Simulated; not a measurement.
# Ca2Si4, a composed functional: a self-consistent calculation at fixed positions

Program: an electronic-structure code (development build), plane waves with its own PAW datasets. The cell is strained, with displaced atoms. It was generated, and needn't be a real material.

## Input

Lengths are in Å, energies in eV and positions fractional. Keys for the starting density, mixing and convergence are left out.

```yaml
crystal:
  lattice:
    - [3.85427, 0.027666, -5.211032]
    - [-1.91705, 3.350452, -0.010273]
    - [3.881871, 0.011559, 5.231468]
  atoms:
    - { symbol: Ca, position: [0.022832, 0.943827, 0.992837] }
    - { symbol: Ca, position: [0.462821, 0.029026, 0.534482] }
    - { symbol: Si, position: [0.524899, 0.681374, 0.901052] }
    - { symbol: Si, position: [0.99464, 0.789024, 0.386104] }
    - { symbol: Si, position: [0.055529, 0.435712, 0.68305] }
    - { symbol: Si, position: [0.540401, 0.427024, 0.149976] }
kpoints:
  mp_grid: { grid: [3, 5, 3], shift: [0.0, 0.0, 0.5] }
magnetization:
  spin_polarized: false
scf:
  occupations: { method: fermi_dirac }
  lower_state_search: "off"
hamiltonian:
  pseudopotentials: { kind: paw }
  xc: { exchange: b88, correlation: lda }
basis:
  ecutwfc: 420
```

## Result

- Free energy: -6297.0672 eV per cell, -1049.5112 eV per atom (its zero depends on the PAW datasets)
- Energy extrapolated to zero smearing: -6297.0567 eV per cell
- Valence electrons: 36
- k-points at the start of the run: 23
- Spin: not polarised

Electrons near each atom are the smooth valence density's integral over a sphere (radii in Å: Ca 1.40, Si 1.40). The spheres may overlap, only waves up to 11 Å⁻¹ are summed, and the values aren't ionic charges.

| Atom | Electrons |
|---|---|
| Ca 1 | 8.63 |
| Ca 2 | 8.53 |
| Si 3 | 3.53 |
| Si 4 | 3.31 |
| Si 5 | 3.33 |
| Si 6 | 3.44 |

Long-wave Fourier components of the smooth valence density, as its integral over the cell times exp(-iG·r), in electrons:

| h k l | d, Å | Re | Im |
|---|---|---|---|
| 0 0 1 | 5.667 | 0.88 | 2.23 |
| 1 0 0 | 5.652 | 0.12 | -2.79 |
| 1 0 -1 | 5.221 | 6.84 | 1.92 |
| 0 1 -1 | 3.627 | -1.65 | 2.54 |
| 1 -1 0 | 3.614 | 1.29 | -5.93 |
| 1 0 1 | 3.367 | 9.02 | 0.75 |
| 0 1 0 | 3.360 | 8.71 | 2.69 |
| 1 -1 1 | 3.338 | 9.51 | -2.05 |
| 1 0 -2 | 3.096 | 0.70 | -5.07 |
| 2 0 -1 | 3.088 | 0.81 | -5.87 |
| 0 0 2 | 2.834 | 9.54 | -1.45 |
| 1 1 -1 | 2.830 | 10.0 | 2.71 |
| 2 0 0 | 2.826 | 13.3 | -0.47 |
| 1 -1 -1 | 2.822 | 11.9 | 2.20 |

This state isn't known to be the ground state.
